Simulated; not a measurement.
# S2Nb, LC-ωPBE: a self-consistent calculation at fixed positions

Program: an electronic-structure code (development build), plane waves with its own PAW datasets. The cell matches entry 1533481 of the Crystallography Open Database, at 1.027 times its volume per atom.

## Input

Lengths are in Å, energies in eV and positions fractional. Keys for the starting density, mixing and convergence are left out.

```yaml
crystal:
  lattice:
    - [3.368718, 0.0, 0.0]
    - [1.684359, -2.953555, 0.0]
    - [0.0, 0.0, -15.068934]
  atoms:
    - { symbol: S, position: [0.267, 0.466, 0.3952] }
    - { symbol: S, position: [0.267, 0.466, 0.6048] }
    - { symbol: Nb, position: [0.932, 0.136, 0.5], spin: 1.0 }
kpoints:
  mp_grid: { grid: [6, 6, 2], shift: [0, 0, 0] }
magnetization:
  spin_polarized: true
scf:
  occupations: { method: fermi_dirac, width: 0.0358 }
hamiltonian:
  pseudopotentials: { kind: paw }
  xc: lc_wpbe
basis:
  ecutwfc: 420
```

## Result

- Free energy: -6360.5093 eV per cell, -2120.1698 eV per atom (its zero depends on the PAW datasets)
- Energy extrapolated to zero smearing: -6360.5093 eV per cell
- Valence electrons: 25
- k-points at the start of the run: 26
- Spin: collinear
- Total spin moment of the cell: about 1.0 μB

Electrons near each atom are the smooth valence density's integral over a sphere (radii in Å: S 1.32, Nb 1.40). The spheres may overlap, only waves up to 11 Å⁻¹ are summed, and the values aren't ionic charges. The spin moments are the program's own, from other spheres that don't overlap.

| Atom | Electrons | Spin moment, μB |
|---|---|---|
| S 1 | 5.42 | -0.04 |
| S 2 | 5.42 | -0.04 |
| Nb 3 | 11.22 | 0.62 |

Long-wave Fourier components of the smooth valence density, as the integral over the cell of the density times exp(-iG·r), in electrons:

| h k l | d, Å | Re | Im |
|---|---|---|---|
| 0 0 1 | 15.069 | -21.7 | 0.00 |
| 0 0 2 | 7.535 | 14.0 | 0.00 |
| 0 0 3 | 5.023 | -6.34 | 0.00 |
| 0 0 4 | 3.767 | 2.04 | 0.00 |
| 0 0 5 | 3.014 | -1.41 | 0.00 |
| 0 1 0 | 2.954 | -0.76 | -6.06 |
| 1 0 0 | 2.926 | 5.36 | -2.38 |
| 1 1 0 | 2.926 | 5.36 | 2.38 |
| 0 1 1 | 2.898 | -0.32 | 5.69 |
| 0 1 -1 | 2.898 | -0.32 | 5.69 |
| 1 0 1 | 2.873 | -5.36 | 1.26 |
| 1 0 -1 | 2.873 | -5.36 | 1.26 |
| 1 1 1 | 2.873 | -5.36 | -1.26 |
| 1 1 -1 | 2.873 | -5.36 | -1.26 |

This state isn't known to be the ground state.
